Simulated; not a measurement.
# SbMgCu, a composed functional: a self-consistent calculation at fixed positions

Program: an electronic-structure code (development build), plane waves with its own PAW datasets. The cell is strained, with displaced atoms. It was generated, and needn't be a real material.

## Input

Lengths are in Å, energies in eV and positions fractional. Keys for the starting density, mixing and convergence are left out.

```yaml
crystal:
  lattice:
    - [-0.003017, 3.013102, 3.080587]
    - [3.039584, -0.041255, 3.118826]
    - [2.993926, 3.005681, 0.004404]
  atoms:
    - { symbol: Sb, position: [0.029346, 0.017012, 0.063218] }
    - { symbol: Mg, position: [0.503743, 0.455822, 0.559171] }
    - { symbol: Cu, position: [0.314322, 0.30428, 0.152375], spin: 1.0 }
kpoints:
  mp_grid: { grid: [3, 3, 3], shift: [0, 0, 0] }
magnetization:
  spin_polarized: true
scf:
  occupations: { method: fermi_dirac }
hamiltonian:
  pseudopotentials: { kind: paw }
  xc: { exchange: pbe, correlation: pbe, exx: { coeff: 0.212 } }
basis:
  ecutwfc: 420
```

## Result

The hybrid ran on the mesh above. Its free energy and density were then corrected to a 5×5×5 mesh, by adding the change that a PBE run showed between the two meshes.

- Free energy: -15035.7805 eV per cell, -5011.9268 eV per atom (its zero depends on the PAW datasets)
- Valence electrons: 44
- k-points at the start of the run: 14
- Spin: collinear, with every site's spin moment under 0.01 μB

Electrons near each atom are the smooth valence density's integral over a sphere (radii in Å: Sb 1.40, Mg 1.40, Cu 1.40). The spheres may overlap, only waves up to 11 Å⁻¹ are summed, and the values aren't ionic charges.

| Atom | Electrons |
|---|---|
| Sb 1 | 13.43 |
| Mg 2 | 9.28 |
| Cu 3 | 18.99 |

Long-wave Fourier components of the smooth valence density, as the integral over the cell of the density times exp(-iG·r), in electrons:

| h k l | d, Å | Re | Im |
|---|---|---|---|
| 0 1 0 | 3.568 | -2.42 | -18.0 |
| 1 0 0 | 3.509 | -3.77 | -16.0 |
| 1 1 1 | 3.504 | 2.32 | 9.88 |
| 0 0 1 | 3.497 | 11.3 | -13.8 |
| 1 1 0 | 3.097 | 4.82 | 9.31 |
| 1 0 1 | 3.030 | -0.34 | -10.8 |
| 0 1 1 | 3.018 | 0.74 | -8.96 |
| 0 1 -1 | 2.178 | 17.9 | -4.42 |
| 1 2 1 | 2.176 | 21.3 | -9.08 |
| 1 -1 0 | 2.155 | 24.1 | -3.05 |
| 2 1 1 | 2.154 | 20.4 | -11.8 |
| 1 0 -1 | 2.147 | 18.0 | -6.86 |
| 1 1 2 | 2.121 | 18.6 | -2.71 |
| 1 2 0 | 1.875 | 9.74 | 0.08 |

This state isn't known to be the ground state.
